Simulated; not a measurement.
# As2TbNi2, a composed functional: a self-consistent calculation at fixed positions

Program: an electronic-structure code (development build), plane waves with its own PAW datasets. The cell is a known structure type with other elements put in, then strained and with its atoms displaced. It was generated, and needn't be a real material.

## Input

Lengths are in Å, energies in eV and positions fractional. Keys for the starting density, mixing and convergence are left out.

```yaml
crystal:
  lattice:
    - [-0.125236, 4.100278, 0.136726]
    - [3.79472, -0.125236, 0.173125]
    - [1.626663, 1.823191, -4.682673]
  atoms:
    - { symbol: As, position: [0.373402, 0.360155, 0.246771] }
    - { symbol: As, position: [0.62326, 0.620005, 0.754922] }
    - { symbol: Tb, position: [0.985826, 0.008001, 0.007433] }
    - { symbol: Ni, position: [0.741082, 0.264954, 0.502651] }
    - { symbol: Ni, position: [0.269464, 0.751715, 0.499963] }
kpoints:
  mp_grid: { grid: [5, 5, 4], shift: [0.0, 0.0, 0.5] }
magnetization:
  spin_polarized: false
scf:
  occupations: { method: fermi_dirac, width: 0.1197 }
  lower_state_search: "off"
hamiltonian:
  pseudopotentials: { kind: paw }
  xc: { exchange: pbe, correlation: vwn5 }
basis:
  ecutwfc: 420
```

## Result

- Free energy: -31544.2251 eV per cell, -6308.8450 eV per atom (its zero depends on the PAW datasets)
- Energy extrapolated to zero smearing: -31543.8219 eV per cell
- Valence electrons: 85
- k-points at the start of the run: 50
- Spin: not polarised

Electrons near each atom are the smooth valence density's integral over a sphere (radii in Å: As 1.40, Tb 1.40, Ni 1.38). The spheres may overlap, only waves up to 11 Å⁻¹ are summed, and the values aren't ionic charges.

| Atom | Electrons |
|---|---|
| As 1 | 14.70 |
| As 2 | 14.78 |
| Tb 3 | 17.06 |
| Ni 4 | 18.22 |
| Ni 5 | 18.16 |

Long-wave Fourier components of the smooth valence density, as its integral over the cell times exp(-iG·r), in electrons:

| h k l | d, Å | Re | Im |
|---|---|---|---|
| 0 0 1 | 4.814 | -16.2 | -0.46 |
| 1 0 0 | 3.862 | -5.38 | 1.16 |
| 1 0 1 | 3.668 | -0.64 | 0.39 |
| 0 1 0 | 3.631 | -3.33 | -1.58 |
| 0 1 1 | 3.412 | -2.04 | -2.26 |
| 1 -1 0 | 2.873 | 4.19 | 0.04 |
| 1 1 1 | 2.684 | 3.44 | 3.61 |
| 1 0 -1 | 2.617 | 25.5 | 1.55 |
| 0 1 -1 | 2.565 | 23.9 | 0.79 |
| 1 -1 1 | 2.488 | 34.4 | 1.20 |
| 1 1 0 | 2.465 | 33.7 | -1.77 |
| 1 -1 -1 | 2.446 | 34.8 | 2.44 |
| 1 0 2 | 2.440 | 19.6 | 0.04 |
| 0 0 2 | 2.407 | 16.5 | -1.12 |

This state isn't known to be the ground state.
